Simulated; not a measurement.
# Cl6Ti4Cs2, revPBE: a self-consistent calculation at fixed positions

Program: an electronic-structure code (development build), plane waves with its own PAW datasets. The cell is a known structure type with other elements put in, at an estimated volume. It was generated, and needn't be a real material.

## Input

Lengths are in Å, energies in eV and positions fractional. Keys for the starting density, mixing and convergence are left out.

```yaml
crystal:
  lattice:
    - [4.76038577, 5.9592598, 0.0]
    - [4.76038577, -5.9592598, 0.0]
    - [0.0, 0.0, -5.62819031]
  atoms:
    - { symbol: Cl, position: [0.616, 0.82, 0.75] }
    - { symbol: Cl, position: [0.384, 0.18, 0.25] }
    - { symbol: Cl, position: [0.82, 0.616, 0.25] }
    - { symbol: Cl, position: [0.18, 0.384, 0.75] }
    - { symbol: Ti, position: [0.836, 0.836, 0.0] }
    - { symbol: Ti, position: [0.164, 0.164, 0.5] }
    - { symbol: Ti, position: [0.164, 0.164, 0.0] }
    - { symbol: Ti, position: [0.836, 0.836, 0.5] }
    - { symbol: Cs, position: [0.683, 0.317, 0.75] }
    - { symbol: Cs, position: [0.317, 0.683, 0.25] }
    - { symbol: Cl, position: [0.12, 0.88, 0.75] }
    - { symbol: Cl, position: [0.88, 0.12, 0.25] }
kpoints:
  mp_grid: { grid: [3, 3, 3], shift: [0.5, 0.5, 0.5] }
magnetization:
  spin_polarized: false
scf:
  occupations: { method: fermi_dirac }
  lower_state_search: "off"
hamiltonian:
  pseudopotentials: { kind: paw }
  xc: revpbe
basis:
  ecutwfc: 420
```

## Result

- Free energy: -27867.7532 eV per cell, -2322.3128 eV per atom (its zero depends on the PAW datasets)
- Energy extrapolated to zero smearing: -27867.5553 eV per cell
- Valence electrons: 108
- k-points at the start of the run: 8
- Spin: not polarised

Electrons near each atom are the smooth valence density's integral over a sphere (radii in Å: Cl 1.28, Ti 1.40, Cs 1.40). The spheres may overlap, only waves up to 11 Å⁻¹ are summed, and the values aren't ionic charges.

| Atom | Electrons |
|---|---|
| Cl 1 | 6.49 |
| Cl 2 | 6.49 |
| Cl 3 | 6.49 |
| Cl 4 | 6.49 |
| Ti 5 | 11.40 |
| Ti 6 | 11.40 |
| Ti 7 | 11.40 |
| Ti 8 | 11.40 |
| Cs 9 | 6.71 |
| Cs 10 | 6.71 |
| Cl 11 | 6.31 |
| Cl 12 | 6.31 |

Long-wave Fourier components of the smooth valence density, as its integral over the cell times exp(-iG·r), in electrons:

| h k l | d, Å | Re | Im |
|---|---|---|---|
| 0 1 0 | 7.439 | 21.7 | 0.00 |
| 1 0 0 | 7.439 | 21.7 | 0.00 |
| 1 -1 0 | 5.959 | 40.2 | 0.00 |
| 1 1 0 | 4.760 | -16.2 | 0.00 |
| 0 1 1 | 4.488 | 0.13 | 0.00 |
| 0 1 -1 | 4.488 | -0.13 | 0.00 |
| 1 0 1 | 4.488 | -0.13 | 0.00 |
| 1 0 -1 | 4.488 | 0.13 | 0.00 |
| 1 -1 1 | 4.092 | -1.71 | 0.00 |
| 1 -1 -1 | 4.092 | 1.71 | 0.00 |
| 0 2 0 | 3.719 | -25.9 | 0.00 |
| 2 0 0 | 3.719 | -25.9 | 0.00 |
| 1 -2 0 | 3.666 | 21.1 | 0.00 |
| 2 -1 0 | 3.666 | 21.1 | 0.00 |

This state isn't known to be the ground state.
